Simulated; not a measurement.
# Br4S4, a composed functional: a self-consistent calculation at fixed positions

Program: an electronic-structure code (development build), plane waves with its own PAW datasets. The cell is strained, with displaced atoms. It was generated, and needn't be a real material.

## Input

Lengths are in Å, energies in eV and positions fractional. Keys for the starting density, mixing and convergence are left out.

```yaml
crystal:
  lattice:
    - [-13.389464, 0.059403, 0.093262]
    - [-0.003185, -3.356066, 2.724262]
    - [-0.033076, 3.329459, 2.689829]
  atoms:
    - { symbol: Br, position: [0.832664, 0.926639, 0.014074] }
    - { symbol: Br, position: [0.153633, 0.061192, 0.959267] }
    - { symbol: Br, position: [0.653625, 0.48591, 0.588267] }
    - { symbol: Br, position: [0.340591, 0.545594, 0.459286] }
    - { symbol: S, position: [0.95459, 0.189956, 0.399742] }
    - { symbol: S, position: [0.037187, 0.417826, 0.207452] }
    - { symbol: S, position: [0.543233, 0.67867, 0.921528] }
    - { symbol: S, position: [0.455011, 0.928789, 0.661129] }
kpoints:
  mp_grid: { grid: [1, 3, 3], shift: [0, 0, 0] }
magnetization:
  spin_polarized: false
scf:
  occupations: { method: fermi_dirac }
hamiltonian:
  pseudopotentials: { kind: paw }
  xc:
    exchange: pbe
    correlation: pbe
    exx: { coeff: 0.319, omega: 0.255 }
basis:
  ecutwfc: 420
```

## Result

The hybrid ran on the mesh above. Its free energy and density were then corrected to a 2×4×4 mesh, by adding the change that a PBE run showed between the two meshes.

- Free energy: -14751.6226 eV per cell, -1843.9528 eV per atom (its zero depends on the PAW datasets)
- Valence electrons: 52
- k-points at the start of the run: 5
- Spin: not polarised

Electrons near each atom are the smooth valence density's integral over a sphere (radii in Å: Br 1.40, S 1.32). The spheres may overlap, only waves up to 11 Å⁻¹ are summed, and the values aren't ionic charges.

| Atom | Electrons |
|---|---|
| Br 1 | 5.98 |
| Br 2 | 6.06 |
| Br 3 | 6.22 |
| Br 4 | 6.03 |
| S 5 | 5.65 |
| S 6 | 5.72 |
| S 7 | 5.48 |
| S 8 | 5.27 |

Long-wave Fourier components of the smooth valence density, as its integral over the cell times exp(-iG·r), in electrons:

| h k l | d, Å | Re | Im |
|---|---|---|---|
| 1 0 0 | 13.388 | -0.26 | 0.40 |
| 2 0 0 | 6.694 | 7.58 | 0.02 |
| 3 0 0 | 4.463 | 0.18 | -0.33 |
| 0 1 0 | 4.228 | -0.60 | 0.86 |
| 0 0 1 | 4.186 | 0.04 | 1.05 |
| 1 1 0 | 4.038 | 3.67 | -10.2 |
| 1 -1 0 | 4.026 | 6.79 | 9.88 |
| 1 0 1 | 4.014 | 4.16 | -9.12 |
| 1 0 -1 | 3.977 | 6.66 | 11.3 |
| 2 1 0 | 3.583 | -2.64 | 2.82 |
| 2 0 1 | 3.576 | 1.65 | -5.65 |
| 2 -1 0 | 3.567 | 1.88 | 4.72 |
| 2 0 -1 | 3.524 | -3.64 | -3.07 |
| 4 0 0 | 3.347 | -3.28 | -0.75 |

This state isn't known to be the ground state.
